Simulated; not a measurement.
# Te2AgSb, r2SCAN: a self-consistent calculation at fixed positions

Program: an electronic-structure code (development build), plane waves with its own PAW datasets. The cell is a slab in vacuum. It was generated, and needn't be a real material.

## Input

Lengths are in Å, energies in eV and positions fractional. Keys for the starting density, mixing and convergence are left out.

```yaml
crystal:
  lattice:
    - [7.436749, 0.0, 0.0]
    - [-1.104849, 3.963858, 0.0]
    - [0.0, 0.0, 14.117997]
  atoms:
    - { symbol: Te, position: [0.804951, 0.061856, 0.106927] }
    - { symbol: Te, position: [0.324873, 0.363543, 0.234264] }
    - { symbol: Ag, position: [0.486808, 0.395425, 0.035518] }
    - { symbol: Sb, position: [0.05514, 0.738679, 0.158967] }
kpoints:
  mp_grid: { grid: [3, 5, 1], shift: [0.0, 0.0, 0.0] }
magnetization:
  spin_polarized: false
scf:
  occupations: { method: fermi_dirac }
  lower_state_search: "off"
hamiltonian:
  pseudopotentials: { kind: paw }
  xc: r2scan
basis:
  ecutwfc: 500
```

## Result

- Free energy: -28090.4516 eV per cell, -7022.6129 eV per atom (its zero depends on the PAW datasets)
- Energy extrapolated to zero smearing: -28090.4129 eV per cell
- Valence electrons: 66
- k-points at the start of the run: 8
- Spin: not polarised

Electrons near each atom are the smooth valence density's integral over a sphere (radii in Å: Te 1.40, Ag 1.40, Sb 1.40). The spheres may overlap, only waves up to 11 Å⁻¹ are summed, and the values aren't ionic charges.

| Atom | Electrons |
|---|---|
| Te 1 | 14.08 |
| Te 2 | 13.98 |
| Ag 3 | 17.78 |
| Sb 4 | 12.97 |

Long-wave Fourier components of the smooth valence density, as its integral over the cell times exp(-iG·r), in electrons:

| h k l | d, Å | Re | Im |
|---|---|---|---|
| 0 0 1 | 14.118 | 39.6 | -41.6 |
| 1 0 0 | 7.164 | -6.46 | -5.21 |
| 0 0 2 | 7.059 | -0.58 | -36.4 |
| 1 0 1 | 6.388 | -15.1 | 2.28 |
| 1 0 -1 | 6.388 | 1.34 | 8.38 |
| 1 0 2 | 5.028 | -7.18 | 8.23 |
| 1 0 -2 | 5.028 | -17.6 | 20.8 |
| 0 0 3 | 4.706 | -8.17 | -11.0 |
| 0 1 0 | 3.964 | -9.34 | -11.4 |
| 1 -1 0 | 3.946 | 18.7 | -3.55 |
| 1 0 3 | 3.933 | -3.41 | 0.40 |
| 1 0 -3 | 3.933 | -39.5 | 1.70 |
| 0 1 1 | 3.816 | -8.55 | -3.16 |
| 0 1 -1 | 3.816 | 0.07 | -11.2 |

This state isn't known to be the ground state.
